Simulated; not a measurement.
# O2La2Rb2, r2SCAN: a self-consistent calculation at fixed positions

Program: an electronic-structure code (development build), plane waves with its own PAW datasets. The cell is a known structure type with other elements put in, at an estimated volume. It was generated, and needn't be a real material.

## Input

Lengths are in Å, energies in eV and positions fractional. Keys for the starting density, mixing and convergence are left out.

```yaml
crystal:
  lattice:
    - [4.454274, 0.0, 0.0]
    - [0.0, 4.454274, 0.0]
    - [0.0, 0.0, 7.684775]
  atoms:
    - { symbol: O, position: [0.75, 0.25, 0.0] }
    - { symbol: O, position: [0.25, 0.75, 0.0] }
    - { symbol: La, position: [0.25, 0.25, 0.2305] }
    - { symbol: La, position: [0.75, 0.75, 0.7695] }
    - { symbol: Rb, position: [0.25, 0.25, 0.648] }
    - { symbol: Rb, position: [0.75, 0.75, 0.352] }
kpoints:
  mp_grid: { grid: [4, 4, 3], shift: [0.5, 0.5, 0.0] }
magnetization:
  spin_polarized: false
scf:
  occupations: { method: fermi_dirac, width: 0.1302 }
  lower_state_search: "off"
hamiltonian:
  pseudopotentials: { kind: paw }
  xc: r2scan
basis:
  ecutwfc: 500
```

## Result

- Free energy: -20220.6081 eV per cell, -3370.1014 eV per atom (its zero depends on the PAW datasets)
- Energy extrapolated to zero smearing: -20220.5448 eV per cell
- Valence electrons: 52
- k-points at the start of the run: 6
- Spin: not polarised

Electrons near each atom are the smooth valence density's integral over a sphere (radii in Å: O 0.95, La 1.40, Rb 1.40). The spheres may overlap, only waves up to 11 Å⁻¹ are summed, and the values aren't ionic charges.

| Atom | Electrons |
|---|---|
| O 1 | 5.48 |
| O 2 | 5.48 |
| La 3 | 8.13 |
| La 4 | 8.13 |
| Rb 5 | 7.61 |
| Rb 6 | 7.61 |

Long-wave Fourier components of the smooth valence density, as its integral over the cell times exp(-iG·r), in electrons:

| h k l | d, Å | Re | Im |
|---|---|---|---|
| 0 0 1 | 7.685 | 4.67 | 0.00 |
| 0 1 1 | 3.854 | -2.58 | 0.00 |
| 0 1 -1 | 3.854 | 2.58 | 0.00 |
| 1 0 1 | 3.854 | -2.58 | 0.00 |
| 1 0 -1 | 3.854 | 2.58 | 0.00 |
| 0 0 2 | 3.842 | -3.08 | 0.00 |
| 1 1 0 | 3.150 | -7.59 | 0.00 |
| 1 -1 0 | 3.150 | 7.59 | 0.00 |
| 1 1 1 | 2.914 | 12.5 | 0.00 |
| 1 1 -1 | 2.914 | 12.5 | 0.00 |
| 1 -1 1 | 2.914 | -12.5 | 0.00 |
| 1 -1 -1 | 2.914 | -12.5 | 0.00 |
| 0 1 2 | 2.909 | -9.33 | 0.00 |
| 0 1 -2 | 2.909 | 9.33 | 0.00 |

This state isn't known to be the ground state.
